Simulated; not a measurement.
# Er7Te2Ni2, PBE: a self-consistent calculation at fixed positions

Program: an electronic-structure code (development build), plane waves with its own PAW datasets. The cell is a crystal's, with a point defect. It was generated, and needn't be a real material.

## Input

Lengths are in Å, energies in eV and positions fractional. Keys for the starting density, mixing and convergence are left out.

```yaml
crystal:
  lattice:
    - [0.004927, 3.707691, 0.060979]
    - [7.513632, -1.769017, 4.595149]
    - [7.538544, 1.788717, -4.627644]
  atoms:
    - { symbol: Er, position: [0.332312, 0.819034, 0.181303] }
    - { symbol: Er, position: [0.949732, 0.125324, 0.25113] }
    - { symbol: Er, position: [0.948382, 0.754089, 0.87235] }
    - { symbol: Er, position: [0.587488, 0.742214, 0.555668] }
    - { symbol: Er, position: [0.601727, 0.441238, 0.265035] }
    - { symbol: Er, position: [0.742491, 0.100784, 0.637875] }
    - { symbol: Er, position: [0.73849, 0.369705, 0.899387] }
    - { symbol: Te, position: [0.087724, 0.076738, 0.923255] }
    - { symbol: Ni, position: [0.971966, 0.478402, 0.516389] }
    - { symbol: Ni, position: [0.247975, 0.990638, 0.488491] }
    - { symbol: Te, position: [0.24553, 0.510613, 0.013579] }
kpoints:
  mp_grid: { grid: [5, 3, 3], shift: [0.5, 0.0, 0.5] }
magnetization:
  spin_polarized: false
scf:
  occupations: { method: fermi_dirac }
  lower_state_search: "off"
hamiltonian:
  pseudopotentials: { kind: paw }
  xc: pbe
basis:
  ecutwfc: 420
```

## Result

- Free energy: -110244.9505 eV per cell, -10022.2682 eV per atom (its zero depends on the PAW datasets)
- Energy extrapolated to zero smearing: -110243.1451 eV per cell
- Valence electrons: 222
- k-points at the start of the run: 23
- Spin: not polarised

Electrons near each atom are the smooth valence density's integral over a sphere (radii in Å: Er 1.40, Te 1.40, Ni 1.38). The spheres may overlap, only waves up to 11 Å⁻¹ are summed, and the values aren't ionic charges.

| Atom | Electrons |
|---|---|
| Er 1 | 20.05 |
| Er 2 | 20.21 |
| Er 3 | 20.35 |
| Er 4 | 20.07 |
| Er 5 | 20.19 |
| Er 6 | 20.12 |
| Er 7 | 20.29 |
| Te 8 | 14.34 |
| Ni 9 | 17.29 |
| Ni 10 | 17.77 |
| Te 11 | 14.74 |

Long-wave Fourier components of the smooth valence density, as the integral over the cell of the density times exp(-iG·r), in electrons:

| h k l | d, Å | Re | Im |
|---|---|---|---|
| 0 0 1 | 7.915 | -2.09 | -3.94 |
| 0 1 0 | 7.884 | 4.48 | 3.37 |
| 0 1 1 | 7.526 | -23.5 | 0.99 |
| 0 1 -1 | 4.640 | -11.8 | -8.08 |
| 0 1 2 | 4.422 | 0.13 | -1.23 |
| 0 2 1 | 4.405 | -5.61 | 0.16 |
| 0 0 2 | 3.957 | 18.3 | 2.63 |
| 0 2 0 | 3.942 | 19.6 | 2.27 |
| 0 2 2 | 3.763 | 7.82 | 3.74 |
| 1 0 1 | 3.601 | -11.3 | 3.42 |
| 1 -1 0 | 3.596 | -12.3 | -4.51 |
| 1 0 0 | 3.481 | 18.0 | 17.6 |
| 1 -1 1 | 3.404 | 14.9 | -18.0 |
| 1 1 1 | 3.161 | -0.56 | -4.95 |

This state isn't known to be the ground state. Spin polarisation was switched off, and a magnetic state may lie much lower.
